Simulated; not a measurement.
# Fe8Sn, PBE: a self-consistent calculation at fixed positions

Program: an electronic-structure code (development build), plane waves with its own PAW datasets. The system is an isolated atom, molecule or cluster in a periodic box.

## Input

Lengths are in Å, energies in eV and positions fractional. Keys for the starting density, mixing and convergence are left out.

```yaml
crystal:
  lattice:
    - [12.217793, 0.0, 0.0]
    - [0.0, 12.372725, 0.0]
    - [0.0, 0.0, 12.033393]
  atoms:
    - { symbol: Fe, position: [0.615834363, 0.608162694, 0.356551238] }
    - { symbol: Fe, position: [0.589143256, 0.513344362, 0.693566033] }
    - { symbol: Fe, position: [0.301809042, 0.586288402, 0.506126884] }
    - { symbol: Fe, position: [0.519619919, 0.701970244, 0.562690398] }
    - { symbol: Fe, position: [0.489523709, 0.298029756, 0.436491606] }
    - { symbol: Sn, position: [0.503649945, 0.500320338, 0.501428974] }
    - { symbol: Fe, position: [0.698190958, 0.417295681, 0.489666029] }
    - { symbol: Fe, position: [0.410892516, 0.490269546, 0.306433967] }
    - { symbol: Fe, position: [0.383668427, 0.392672843, 0.642225624] }
kpoints:
  mp_grid: { grid: [1, 1, 1], shift: [0.0, 0.0, 0.0] }
magnetization:
  spin_polarized: false
scf:
  occupations: { method: cold, width: 0.1625 }
  lower_state_search: "off"
hamiltonian:
  pseudopotentials: { kind: paw }
  xc: pbe
basis:
  ecutwfc: 420
```

## Result

- Free energy: -41829.7167 eV per cell, -4647.7463 eV per atom (its zero depends on the PAW datasets)
- Energy extrapolated to zero smearing: -41829.6818 eV per cell
- Valence electrons: 142
- k-points at the start of the run: 1
- Spin: not polarised

Electrons near each atom are the smooth valence density's integral over a sphere (radii in Å: Fe 1.40, Sn 1.40). The spheres may overlap, only waves up to 11 Å⁻¹ are summed, and the values aren't ionic charges.

| Atom | Electrons |
|---|---|
| Fe 1 | 15.03 |
| Fe 2 | 15.05 |
| Fe 3 | 14.97 |
| Fe 4 | 15.02 |
| Fe 5 | 15.00 |
| Sn 6 | 12.54 |
| Fe 7 | 15.02 |
| Fe 8 | 15.02 |
| Fe 9 | 15.01 |

Long-wave Fourier components of the smooth valence density, as its integral over the cell times exp(-iG·r), in electrons:

| h k l | d, Å | Re | Im |
|---|---|---|---|
| 0 1 0 | 12.373 | -105 | 0.75 |
| 1 0 0 | 12.218 | -104 | 1.17 |
| 0 0 1 | 12.033 | -104 | -0.44 |
| 1 1 0 | 8.694 | 72.2 | -1.05 |
| 1 -1 0 | 8.694 | 76.1 | -0.25 |
| 0 1 1 | 8.626 | 74.0 | -0.16 |
| 0 1 -1 | 8.626 | 72.4 | -0.77 |
| 1 0 1 | 8.573 | 75.0 | -0.81 |
| 1 0 -1 | 8.573 | 72.9 | -1.20 |
| 1 1 1 | 7.047 | -48.5 | 0.07 |
| 1 1 -1 | 7.047 | -55.9 | 1.45 |
| 1 -1 1 | 7.047 | -45.3 | 0.92 |
| 1 -1 -1 | 7.047 | -44.9 | -0.12 |
| 0 2 0 | 6.186 | 37.6 | -1.06 |

This state isn't known to be the ground state.
